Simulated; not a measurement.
# Ru3LaF2, PBE: a self-consistent calculation at fixed positions

Program: an electronic-structure code (development build), plane waves with its own PAW datasets. The cell is a known structure type with other elements put in, at an estimated volume. It was generated, and needn't be a real material.

## Input

Lengths are in Å, energies in eV and positions fractional. Keys for the starting density, mixing and convergence are left out.

```yaml
crystal:
  lattice:
    - [2.883474, 4.994318, 0.0]
    - [-2.883474, 4.994318, 0.0]
    - [0.0, 0.0, 3.180744]
  atoms:
    - { symbol: Ru, position: [0.5, 0.5, 0.5] }
    - { symbol: Ru, position: [0.5, 0.0, 0.5] }
    - { symbol: Ru, position: [0.0, 0.5, 0.5] }
    - { symbol: La, position: [0.0, 0.0, 0.0] }
    - { symbol: F, position: [0.3333, 0.3334, 0.0] }
    - { symbol: F, position: [0.6666, 0.6667, 0.0] }
kpoints:
  mp_grid: { grid: [4, 4, 6], shift: [0.0, 0.0, 0.5] }
magnetization:
  spin_polarized: false
scf:
  occupations: { method: cold, width: 0.2699 }
  lower_state_search: "off"
hamiltonian:
  pseudopotentials: { kind: paw }
  xc: pbe
basis:
  ecutwfc: 420
```

## Result

- Free energy: -25495.4199 eV per cell, -4249.2367 eV per atom (its zero depends on the PAW datasets)
- Energy extrapolated to zero smearing: -25495.4255 eV per cell
- Valence electrons: 73
- k-points at the start of the run: 21
- Spin: not polarised

Electrons near each atom are the smooth valence density's integral over a sphere (radii in Å: Ru 1.40, La 1.40, F 0.96). The spheres may overlap, only waves up to 11 Å⁻¹ are summed, and the values aren't ionic charges.

| Atom | Electrons |
|---|---|
| Ru 1 | 14.95 |
| Ru 2 | 14.95 |
| Ru 3 | 14.95 |
| La 4 | 8.31 |
| F 5 | 6.68 |
| F 6 | 6.68 |

Long-wave Fourier components of the smooth valence density, as its integral over the cell times exp(-iG·r), in electrons:

| h k l | d, Å | Re | Im |
|---|---|---|---|
| 0 1 0 | 4.994 | -12.1 | 0.00 |
| 1 0 0 | 4.994 | -12.1 | 0.00 |
| 1 1 0 | 4.994 | -12.1 | 0.00 |
| 0 0 1 | 3.181 | -15.3 | 0.00 |
| 1 -1 0 | 2.884 | 4.59 | 0.01 |
| 1 2 0 | 2.884 | 4.59 | 0.00 |
| 2 1 0 | 2.884 | 4.59 | 0.00 |
| 0 1 1 | 2.683 | 6.86 | 0.00 |
| 0 1 -1 | 2.683 | 6.86 | 0.00 |
| 1 0 1 | 2.683 | 6.86 | 0.00 |
| 1 0 -1 | 2.683 | 6.86 | 0.00 |
| 1 1 1 | 2.683 | 6.86 | 0.00 |
| 1 1 -1 | 2.683 | 6.86 | 0.00 |
| 0 2 0 | 2.497 | 21.7 | 0.00 |

This state isn't known to be the ground state.
